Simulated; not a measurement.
# Pd2SmAs3, PBE0: a self-consistent calculation at fixed positions

Program: an electronic-structure code (development build), plane waves with its own PAW datasets. The cell is a known structure type with other elements put in, at an estimated volume. It was generated, and needn't be a real material.

## Input

Lengths are in Å, energies in eV and positions fractional. Keys for the starting density, mixing and convergence are left out.

```yaml
crystal:
  lattice:
    - [2.865616, 4.963391, 0.0]
    - [-2.865616, 4.963391, 0.0]
    - [0.0, 0.0, 4.446531]
  atoms:
    - { symbol: Pd, position: [0.3333, 0.3334, 0.0] }
    - { symbol: Pd, position: [0.6666, 0.6667, 0.0] }
    - { symbol: Sm, position: [0.0, 0.0, 0.0] }
    - { symbol: As, position: [0.5, 0.5, 0.5] }
    - { symbol: As, position: [0.5, 0.0, 0.5] }
    - { symbol: As, position: [0.0, 0.5, 0.5] }
kpoints:
  mp_grid: { grid: [2, 2, 3], shift: [0, 0, 0] }
magnetization:
  spin_polarized: false
scf:
  occupations: { method: methfessel_paxton, width: 0.0222 }
hamiltonian:
  pseudopotentials: { kind: paw }
  xc: pbe0
basis:
  ecutwfc: 420
```

## Result

The hybrid ran on the mesh above. Its free energy and density were then corrected to a 4×4×4 mesh, by adding the change that a PBE run showed between the two meshes.

- Free energy: -36763.2149 eV per cell, -6127.2025 eV per atom (its zero depends on the PAW datasets)
- Valence electrons: 97
- Spin: not polarised

Electrons near each atom are the smooth valence density's integral over a sphere (radii in Å: Pd 1.40, Sm 1.40, As 1.40). The spheres may overlap, only waves up to 11 Å⁻¹ are summed, and the values aren't ionic charges.

| Atom | Electrons |
|---|---|
| Pd 1 | 17.28 |
| Pd 2 | 17.28 |
| Sm 3 | 13.63 |
| As 4 | 13.93 |
| As 5 | 13.90 |
| As 6 | 13.91 |

Long-wave Fourier components of the smooth valence density, as its integral over the cell times exp(-iG·r), in electrons:

| h k l | d, Å | Re | Im |
|---|---|---|---|
| 0 1 0 | 4.963 | -15.7 | 0.00 |
| 1 0 0 | 4.963 | -15.7 | 0.00 |
| 1 1 0 | 4.963 | -15.7 | 0.00 |
| 0 0 1 | 4.447 | 4.33 | 0.00 |
| 0 1 1 | 3.312 | 7.58 | 0.00 |
| 0 1 -1 | 3.312 | 7.58 | 0.00 |
| 1 0 1 | 3.312 | 7.59 | 0.00 |
| 1 0 -1 | 3.312 | 7.59 | 0.00 |
| 1 1 1 | 3.312 | 7.57 | 0.00 |
| 1 1 -1 | 3.312 | 7.57 | 0.00 |
| 1 -1 0 | 2.866 | 20.9 | 0.01 |
| 1 2 0 | 2.866 | 21.0 | -0.01 |
| 2 1 0 | 2.866 | 20.9 | 0.01 |
| 0 2 0 | 2.482 | 23.4 | 0.01 |

This state isn't known to be the ground state.
